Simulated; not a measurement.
# LaCu2Si2, PBE0: a self-consistent calculation at fixed positions

Program: an electronic-structure code (development build), plane waves with its own PAW datasets. The cell is a crystal's, with a point defect. It was generated, and needn't be a real material.

## Input

Lengths are in Å, energies in eV and positions fractional. Keys for the starting density, mixing and convergence are left out.

```yaml
crystal:
  lattice:
    - [4.261324, -0.054991, -0.010532]
    - [-2.178286, 3.782152, -0.017922]
    - [-0.020136, -0.051191, 8.363751]
  atoms:
    - { symbol: La, position: [0.040849, 0.946399, 0.985575] }
    - { symbol: Cu, position: [0.330276, 0.645519, 0.270873] }
    - { symbol: Cu, position: [0.698465, 0.326219, 0.758203] }
    - { symbol: Si, position: [0.315801, 0.689379, 0.773667] }
    - { symbol: Si, position: [0.652942, 0.36554, 0.232191] }
kpoints:
  mp_grid: { grid: [3, 3, 1], shift: [0, 0, 0] }
magnetization:
  spin_polarized: false
scf:
  occupations: { method: cold, width: 0.057 }
hamiltonian:
  pseudopotentials: { kind: paw }
  xc: pbe0
basis:
  ecutwfc: 420
```

## Result

The hybrid ran on the mesh above. Its free energy and density were then corrected to a 5×5×2 mesh, by adding the change that a PBE run showed between the two meshes.

- Free energy: -20772.9468 eV per cell, -4154.5894 eV per atom (its zero depends on the PAW datasets)
- Valence electrons: 57
- k-points at the start of the run: 5
- Spin: not polarised

Electrons near each atom are the smooth valence density's integral over a sphere (radii in Å: La 1.40, Cu 1.40, Si 1.40). The spheres may overlap, only waves up to 11 Å⁻¹ are summed, and the values aren't ionic charges.

| Atom | Electrons |
|---|---|
| La 1 | 8.24 |
| Cu 2 | 18.43 |
| Cu 3 | 18.61 |
| Si 4 | 3.26 |
| Si 5 | 3.11 |

Long-wave Fourier components of the smooth valence density, as its integral over the cell times exp(-iG·r), in electrons:

| h k l | d, Å | Re | Im |
|---|---|---|---|
| 0 0 1 | 8.363 | 8.81 | 0.99 |
| 0 0 2 | 4.182 | -30.1 | 7.27 |
| 0 1 0 | 3.753 | -13.6 | 0.60 |
| 1 -1 0 | 3.747 | -14.4 | -0.49 |
| 1 0 0 | 3.665 | -8.98 | -0.35 |
| 0 1 -1 | 3.440 | -18.1 | -3.72 |
| 1 -1 1 | 3.421 | 26.9 | -10.1 |
| 1 -1 -1 | 3.417 | -19.1 | -0.09 |
| 0 1 1 | 3.409 | 28.3 | 2.49 |
| 1 0 -1 | 3.370 | 30.2 | -1.95 |
| 1 0 1 | 3.344 | -20.3 | 4.39 |
| 0 1 -2 | 2.811 | 21.1 | 4.86 |
| 1 -1 2 | 2.793 | 16.5 | -6.27 |
| 1 -1 -2 | 2.788 | 21.1 | -1.93 |

This state isn't known to be the ground state.
